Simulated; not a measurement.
# Ni4Si2O8, PBE +U: a self-consistent calculation at fixed positions

Program: an electronic-structure code (development build), plane waves with its own PAW datasets. The cell matches entry 9005817 of the Crystallography Open Database, at 1.017 times its volume per atom.

## Input

Lengths are in Å, energies in eV and positions fractional. Keys for the starting density, mixing and convergence are left out.

```yaml
crystal:
  lattice:
    - [0.0, 4.0453902, 4.0453902]
    - [4.0453902, 0.0, 4.0453902]
    - [4.0453902, 4.0453902, 0.0]
  atoms:
    - { symbol: Ni, position: [0.625, 0.625, 0.625] }
    - { symbol: Ni, position: [0.125, 0.625, 0.625] }
    - { symbol: Ni, position: [0.625, 0.625, 0.125] }
    - { symbol: Ni, position: [0.625, 0.125, 0.625] }
    - { symbol: Si, position: [0.0, 0.0, 0.0] }
    - { symbol: Si, position: [0.25, 0.25, 0.25] }
    - { symbol: O, position: [0.3689, 0.3689, 0.3689] }
    - { symbol: O, position: [0.3567, 0.8811, 0.8811] }
    - { symbol: O, position: [0.3689, 0.3689, 0.8933] }
    - { symbol: O, position: [0.8811, 0.3567, 0.8811] }
    - { symbol: O, position: [0.8933, 0.3689, 0.3689] }
    - { symbol: O, position: [0.8811, 0.8811, 0.8811] }
    - { symbol: O, position: [0.3689, 0.8933, 0.3689] }
    - { symbol: O, position: [0.8811, 0.8811, 0.3567] }
kpoints:
  mp_grid: { grid: [4, 4, 4], shift: [0.0, 0.0, 0.0] }
magnetization:
  spin_polarized: true
scf:
  occupations: { method: gaussian, width: 0.2542 }
hamiltonian:
  pseudopotentials: { kind: paw }
  xc: pbe
  hubbard:
    projectors: all-electron-ortho-atomic
    sites: [{ species: Ni, l: d, u_eff: 3.01 }]
basis:
  ecutwfc: 420
```

## Result

- Free energy: -29169.0163 eV per cell, -2083.5012 eV per atom (its zero depends on the PAW datasets)
- Energy extrapolated to zero smearing: -29169.0163 eV per cell
- Valence electrons: 128
- k-points at the start of the run: 36 (the crystal's symmetry wasn't imposed)
- Spin: collinear
- Total spin moment of the cell: about -8.0 μB

Electrons near each atom are the smooth valence density's integral over a sphere (radii in Å: Ni 1.38, Si 1.40, O 0.95). The spheres may overlap, only waves up to 11 Å⁻¹ are summed, and the values aren't ionic charges. The spin moments are the program's own, from other spheres that don't overlap.

| Atom | Electrons | Spin moment, μB |
|---|---|---|
| Ni 1 | 17.59 | -1.64 |
| Ni 2 | 17.59 | -1.64 |
| Ni 3 | 17.59 | -1.64 |
| Ni 4 | 17.59 | -1.64 |
| Si 5 | 6.53 | -0.01 |
| Si 6 | 6.53 | -0.01 |
| O 7 | 5.85 | -0.13 |
| O 8 | 5.85 | -0.13 |
| O 9 | 5.85 | -0.13 |
| O 10 | 5.85 | -0.13 |
| O 11 | 5.85 | -0.13 |
| O 12 | 5.85 | -0.13 |
| O 13 | 5.85 | -0.13 |
| O 14 | 5.85 | -0.13 |

Long-wave Fourier components of the smooth valence density, as its integral over the cell times exp(-iG·r), in electrons:

| h k l | d, Å | Re | Im |
|---|---|---|---|
| 0 0 1 | 4.671 | -18.2 | 18.2 |
| 0 1 0 | 4.671 | -18.2 | 18.2 |
| 1 0 0 | 4.671 | -18.2 | 18.2 |
| 1 1 1 | 4.671 | -18.2 | -18.2 |
| 0 1 -1 | 2.861 | 1.69 | 0.00 |
| 1 0 -1 | 2.861 | 1.69 | 0.00 |
| 1 1 2 | 2.861 | 1.69 | 0.00 |
| 1 -1 0 | 2.861 | 1.69 | 0.00 |
| 1 2 1 | 2.861 | 1.69 | 0.00 |
| 2 1 1 | 2.861 | 1.69 | 0.00 |
| 0 1 2 | 2.439 | 17.9 | 17.9 |
| 0 2 1 | 2.439 | 17.9 | 17.9 |
| 1 0 2 | 2.439 | 17.9 | 17.9 |
| 1 1 -1 | 2.439 | 17.9 | -17.9 |

This state isn't known to be the ground state.
